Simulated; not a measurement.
# Ga2, PBE: a self-consistent calculation at fixed positions

Program: an electronic-structure code (development build), plane waves with its own PAW datasets. The system is an isolated atom, molecule or cluster in a periodic box.

## Input

Lengths are in Å, energies in eV and positions fractional. Keys for the starting density, mixing and convergence are left out.

```yaml
crystal:
  lattice:
    - [7.702467, 0.0, 0.0]
    - [0.0, 10.773039, 0.0]
    - [0.0, 0.0, 9.625503]
  atoms:
    - { symbol: Ga, position: [0.95023, 0.537754, 0.960419] }
    - { symbol: Ga, position: [0.178854, 0.67055, 0.723558] }
kpoints:
  mp_grid: { grid: [1, 1, 1], shift: [0.0, 0.0, 0.0] }
magnetization:
  spin_polarized: false
scf:
  occupations: { method: fermi_dirac }
  lower_state_search: "off"
hamiltonian:
  pseudopotentials: { kind: paw }
  xc: pbe
basis:
  ecutwfc: 420
```

## Result

- Free energy: -7562.0018 eV per cell, -3781.0009 eV per atom (its zero depends on the PAW datasets)
- Energy extrapolated to zero smearing: -7561.8643 eV per cell
- Valence electrons: 26
- k-points at the start of the run: 1
- Spin: not polarised

Electrons near each atom are the smooth valence density's integral over a sphere (radii in Å: Ga 1.40). The spheres may overlap, only waves up to 11 Å⁻¹ are summed, and the values aren't ionic charges.

| Atom | Electrons |
|---|---|
| Ga 1 | 11.52 |
| Ga 2 | 11.52 |

Long-wave Fourier components of the smooth valence density, as its integral over the cell times exp(-iG·r), in electrons:

| h k l | d, Å | Re | Im |
|---|---|---|---|
| 0 1 0 | 10.773 | -18.1 | 13.9 |
| 0 0 1 | 9.626 | 9.91 | 15.2 |
| 1 0 0 | 7.702 | 16.7 | -7.17 |
| 0 1 1 | 7.178 | -21.4 | -7.52 |
| 0 1 -1 | 7.178 | 0.72 | 9.39 |
| 1 1 0 | 6.266 | -4.78 | 8.53 |
| 1 -1 0 | 6.266 | -21.7 | -5.52 |
| 1 0 1 | 6.014 | 19.4 | 12.9 |
| 1 0 -1 | 6.014 | 0.42 | -2.40 |
| 0 2 0 | 5.386 | 3.92 | -14.6 |
| 1 1 1 | 5.251 | -20.8 | 1.40 |
| 1 1 -1 | 5.251 | -3.11 | -5.95 |
| 1 -1 1 | 5.251 | -6.61 | -19.3 |
| 1 -1 -1 | 5.251 | -8.24 | 7.59 |

This state isn't known to be the ground state.
